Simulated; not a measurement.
# Cu2Sc2O4, PBE +U: a self-consistent calculation at fixed positions

Program: an electronic-structure code (development build), plane waves with its own PAW datasets. The cell matches entry 4000168 of the Crystallography Open Database, at 0.990 times its volume per atom.

## Input

Lengths are in Å, energies in eV and positions fractional. Keys for the starting density, mixing and convergence are left out.

```yaml
crystal:
  lattice:
    - [3.2365932, 0.0, 0.0]
    - [-1.6182966, 2.80297423, 0.0]
    - [0.0, 0.0, 11.39864493]
  atoms:
    - { symbol: Cu, position: [0.3333, 0.6667, 0.25] }
    - { symbol: Cu, position: [0.6666, 0.3333, 0.75] }
    - { symbol: Sc, position: [0.0, 0.0, 0.0] }
    - { symbol: Sc, position: [0.0, 0.0, 0.5] }
    - { symbol: O, position: [0.3333, 0.6667, 0.09] }
    - { symbol: O, position: [0.6666, 0.3333, 0.59] }
    - { symbol: O, position: [0.3333, 0.6667, 0.41] }
    - { symbol: O, position: [0.6667, 0.3334, 0.91] }
kpoints:
  mp_grid: { grid: [6, 6, 2], shift: [0.0, 0.0, 0.0] }
magnetization:
  spin_polarized: false
scf:
  occupations: { method: fermi_dirac }
hamiltonian:
  pseudopotentials: { kind: paw }
  xc: pbe
  hubbard:
    projectors: all-electron-ortho-atomic
    sites: [{ species: Cu, l: d, u_eff: 3.4 }]
basis:
  ecutwfc: 420
```

## Result

- Free energy: -19799.8099 eV per cell, -2474.9762 eV per atom (its zero depends on the PAW datasets)
- Energy extrapolated to zero smearing: -19799.8099 eV per cell
- Valence electrons: 84
- k-points at the start of the run: 40
- Spin: not polarised

Electrons near each atom are the smooth valence density's integral over a sphere (radii in Å: Cu 1.40, Sc 1.40, O 0.95). The spheres may overlap, only waves up to 11 Å⁻¹ are summed, and the values aren't ionic charges.

| Atom | Electrons |
|---|---|
| Cu 1 | 19.06 |
| Cu 2 | 19.06 |
| Sc 3 | 9.91 |
| Sc 4 | 9.91 |
| O 5 | 5.77 |
| O 6 | 5.77 |
| O 7 | 5.77 |
| O 8 | 5.77 |

Eigenvalues of the Hubbard occupation matrices (for one spin):

- Cu 1 3d: 0.87 0.99 0.99 1.00 1.00
- Cu 2 3d: 0.87 0.99 0.99 1.00 1.00

Long-wave Fourier components of the smooth valence density, as its integral over the cell times exp(-iG·r), in electrons:

| h k l | d, Å | Re | Im |
|---|---|---|---|
| 0 0 2 | 5.699 | -7.28 | 0.00 |
| 0 0 4 | 2.850 | 29.6 | 0.00 |
| 0 1 0 | 2.803 | -10.9 | 0.00 |
| 1 0 0 | 2.803 | -10.9 | -0.01 |
| 1 -1 0 | 2.803 | -10.9 | -0.01 |
| 0 1 1 | 2.722 | 31.8 | 0.00 |
| 0 1 -1 | 2.722 | -31.8 | 0.00 |
| 1 0 1 | 2.722 | -31.8 | -0.01 |
| 1 0 -1 | 2.722 | 31.8 | 0.01 |
| 1 -1 1 | 2.722 | 31.8 | 0.01 |
| 1 -1 -1 | 2.722 | -31.8 | -0.01 |
| 0 1 2 | 2.515 | 20.6 | 0.00 |
| 0 1 -2 | 2.515 | 20.6 | 0.00 |
| 1 0 2 | 2.515 | 20.6 | 0.01 |

This state isn't known to be the ground state.
